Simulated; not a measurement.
# Se4Sc4, r2SCAN: a self-consistent calculation at fixed positions

Program: an electronic-structure code (development build), plane waves with its own PAW datasets. The cell is strained, with displaced atoms. It was generated, and needn't be a real material.

## Input

Lengths are in Å, energies in eV and positions fractional. Keys for the starting density, mixing and convergence are left out.

```yaml
crystal:
  lattice:
    - [-5.453618, -0.002169, 0.055267]
    - [-0.055267, 0.002623, 5.446693]
    - [-2.752274, 5.417337, 2.753603]
  atoms:
    - { symbol: Se, position: [0.306536, 0.225137, 0.476624] }
    - { symbol: Se, position: [0.759839, 0.752036, 0.50629] }
    - { symbol: Se, position: [0.026134, 0.46897, 0.029064] }
    - { symbol: Se, position: [0.52386, 0.031742, 0.011539] }
    - { symbol: Sc, position: [0.022103, 0.001048, 0.979794] }
    - { symbol: Sc, position: [0.530019, 0.484401, 0.986564] }
    - { symbol: Sc, position: [0.236324, 0.727566, 0.512257] }
    - { symbol: Sc, position: [0.739464, 0.268364, 0.48685] }
kpoints:
  mp_grid: { grid: [4, 4, 4], shift: [0.5, 0.0, 0.0] }
magnetization:
  spin_polarized: false
scf:
  occupations: { method: fermi_dirac, width: 0.019 }
  lower_state_search: "off"
hamiltonian:
  pseudopotentials: { kind: paw }
  xc: r2scan
basis:
  ecutwfc: 500
```

## Result

- Free energy: -30488.1181 eV per cell, -3811.0148 eV per atom (its zero depends on the PAW datasets)
- Energy extrapolated to zero smearing: -30488.1153 eV per cell
- Valence electrons: 108
- k-points at the start of the run: 32
- Spin: not polarised

Electrons near each atom are the smooth valence density's integral over a sphere (radii in Å: Se 1.40, Sc 1.40). The spheres may overlap, only waves up to 11 Å⁻¹ are summed, and the values aren't ionic charges.

| Atom | Electrons |
|---|---|
| Se 1 | 15.38 |
| Se 2 | 15.33 |
| Se 3 | 15.37 |
| Se 4 | 15.36 |
| Sc 5 | 9.54 |
| Sc 6 | 9.74 |
| Sc 7 | 9.58 |
| Sc 8 | 9.72 |

Long-wave Fourier components of the smooth valence density, as the integral over the cell of the density times exp(-iG·r), in electrons:

| h k l | d, Å | Re | Im |
|---|---|---|---|
| 0 0 1 | 5.417 | -0.16 | -3.22 |
| 1 0 0 | 4.872 | -3.71 | 1.08 |
| 1 0 1 | 4.869 | 2.22 | -0.96 |
| 0 1 1 | 4.868 | -4.40 | -4.98 |
| 0 1 0 | 4.864 | 0.12 | -6.15 |
| 1 1 1 | 3.893 | 1.24 | 3.41 |
| 1 -1 0 | 3.815 | -1.06 | -7.11 |
| 1 1 2 | 3.162 | -16.8 | 12.4 |
| 1 1 0 | 3.161 | -18.2 | 6.28 |
| 1 -1 -1 | 3.121 | -16.9 | 4.35 |
| 1 -1 1 | 3.117 | -16.8 | 10.6 |
| 1 0 -1 | 3.012 | 3.93 | -0.35 |
| 0 1 2 | 3.011 | 5.76 | -0.96 |
| 1 0 2 | 3.010 | -2.18 | -1.74 |

This state isn't known to be the ground state.
